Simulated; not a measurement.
# Au2K2Se4O4, r2SCAN: a self-consistent calculation at fixed positions

Program: an electronic-structure code (development build), plane waves with its own PAW datasets. The cell is a slab in vacuum. It was generated, and needn't be a real material.

## Input

Lengths are in Å, energies in eV and positions fractional. Keys for the starting density, mixing and convergence are left out.

```yaml
crystal:
  lattice:
    - [4.502675, 0.0, 0.0]
    - [2.249895, 6.094502, 0.0]
    - [0.0, 0.0, 24.72921787]
  atoms:
    - { symbol: Au, position: [0.04272, 0.867326, 0.38117532] }
    - { symbol: Au, position: [0.183577, 0.655819, 0.5531922] }
    - { symbol: K, position: [0.539699, 0.9172, 0.48597944] }
    - { symbol: K, position: [0.645697, 0.648278, 0.65627704] }
    - { symbol: Se, position: [0.739157, 0.491572, 0.34372296] }
    - { symbol: Se, position: [0.876799, 0.215392, 0.5296331] }
    - { symbol: Se, position: [0.287997, 0.403108, 0.42739241] }
    - { symbol: Se, position: [0.453767, 0.120691, 0.60215109] }
    - { symbol: O, position: [0.178818, 0.625283, 0.35871998] }
    - { symbol: O, position: [0.344089, 0.34869, 0.51384218] }
    - { symbol: O, position: [0.926347, 0.167367, 0.41549981] }
    - { symbol: O, position: [0.012318, 0.955148, 0.58129277] }
kpoints:
  mp_grid: { grid: [4, 3, 1], shift: [0.5, 0.5, 0.0] }
magnetization:
  spin_polarized: false
scf:
  occupations: { method: fermi_dirac }
  lower_state_search: "off"
hamiltonian:
  pseudopotentials: { kind: paw }
  xc: r2scan
efield:
  axis: 3
  dipole_correction: true
basis:
  ecutwfc: 500
```

## Result

- Free energy: -53583.0145 eV per cell, -4465.2512 eV per atom (its zero depends on the PAW datasets)
- Energy extrapolated to zero smearing: -53582.8866 eV per cell
- Valence electrons: 144
- k-points at the start of the run: 6
- Spin: not polarised

Electrons near each atom are the smooth valence density's integral over a sphere (radii in Å: Au 1.40, K 1.40, Se 1.40, O 0.95). The spheres may overlap, only waves up to 11 Å⁻¹ are summed, and the values aren't ionic charges.

| Atom | Electrons |
|---|---|
| Au 1 | 19.00 |
| Au 2 | 17.97 |
| K 3 | 7.90 |
| K 4 | 7.81 |
| Se 5 | 14.58 |
| Se 6 | 14.77 |
| Se 7 | 14.69 |
| Se 8 | 14.79 |
| O 9 | 6.03 |
| O 10 | 5.52 |
| O 11 | 5.45 |
| O 12 | 5.59 |

Long-wave Fourier components of the smooth valence density, as its integral over the cell times exp(-iG·r), in electrons:

| h k l | d, Å | Re | Im |
|---|---|---|---|
| 0 0 1 | 24.729 | -117 | -12.1 |
| 0 0 2 | 12.365 | 54.2 | 11.3 |
| 0 0 3 | 8.243 | 5.29 | 4.07 |
| 0 0 4 | 6.182 | -31.9 | -24.0 |
| 0 1 0 | 6.095 | -7.36 | -1.08 |
| 0 1 1 | 5.917 | 5.92 | 18.2 |
| 0 1 -1 | 5.917 | -1.61 | -7.77 |
| 0 1 2 | 5.466 | 1.99 | -30.4 |
| 0 1 -2 | 5.466 | 12.5 | 2.97 |
| 0 0 5 | 4.946 | 24.7 | 35.1 |
| 0 1 3 | 4.901 | -6.41 | 27.9 |
| 0 1 -3 | 4.901 | -11.7 | 8.54 |
| 0 1 4 | 4.340 | 3.07 | -12.6 |
| 0 1 -4 | 4.340 | -4.93 | -14.6 |

This state isn't known to be the ground state.
